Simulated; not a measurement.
# BaTiO3, PBE: a self-consistent calculation at fixed positions

Program: an electronic-structure code (development build), plane waves with its own PAW datasets. The cell matches entry 1507757 of the Crystallography Open Database, at 1.017 times its volume per atom.

## Input

Lengths are in Å, energies in eV and positions fractional. Keys for the starting density, mixing and convergence are left out.

```yaml
crystal:
  lattice:
    - [4.02941038, 0.0, 0.0]
    - [0.0, 4.02941038, 0.0]
    - [0.0, 0.0, 4.02941038]
  atoms:
    - { symbol: Ba, position: [0.5, 0.5, 0.5] }
    - { symbol: Ti, position: [0.0, 0.0, 0.0] }
    - { symbol: O, position: [0.5, 0.0, 0.0] }
    - { symbol: O, position: [0.0, 0.5, 0.0] }
    - { symbol: O, position: [0.0, 0.0, 0.5] }
kpoints:
  mp_grid: { grid: [5, 5, 5], shift: [0.5, 0.5, 0.5] }
magnetization:
  spin_polarized: false
scf:
  occupations: { method: fermi_dirac }
  lower_state_search: "off"
hamiltonian:
  pseudopotentials: { kind: paw }
  xc: pbe
basis:
  ecutwfc: 420
```

## Result

- Free energy: -10159.5670 eV per cell, -2031.9134 eV per atom (its zero depends on the PAW datasets)
- Energy extrapolated to zero smearing: -10159.5670 eV per cell
- Valence electrons: 40
- k-points at the start of the run: 10
- Spin: not polarised

Electrons near each atom are the smooth valence density's integral over a sphere (radii in Å: Ba 1.40, Ti 1.40, O 0.95). The spheres may overlap, only waves up to 11 Å⁻¹ are summed, and the values aren't ionic charges.

| Atom | Electrons |
|---|---|
| Ba 1 | 7.44 |
| Ti 2 | 11.58 |
| O 3 | 5.69 |
| O 4 | 5.69 |
| O 5 | 5.69 |

Long-wave Fourier components of the smooth valence density, as its integral over the cell times exp(-iG·r), in electrons:

| h k l | d, Å | Re | Im |
|---|---|---|---|
| 0 0 1 | 4.029 | 8.53 | 0.00 |
| 0 1 0 | 4.029 | 8.53 | 0.00 |
| 1 0 0 | 4.029 | 8.53 | 0.00 |
| 0 1 1 | 2.849 | 5.59 | 0.00 |
| 0 1 -1 | 2.849 | 5.59 | 0.00 |
| 1 0 1 | 2.849 | 5.59 | 0.00 |
| 1 0 -1 | 2.849 | 5.59 | 0.00 |
| 1 1 0 | 2.849 | 5.59 | 0.00 |
| 1 -1 0 | 2.849 | 5.59 | 0.00 |
| 1 1 1 | 2.326 | -7.11 | 0.00 |
| 1 1 -1 | 2.326 | -7.11 | 0.00 |
| 1 -1 1 | 2.326 | -7.11 | 0.00 |
| 1 -1 -1 | 2.326 | -7.11 | 0.00 |
| 0 0 2 | 2.015 | 15.0 | 0.00 |

This state isn't known to be the ground state.
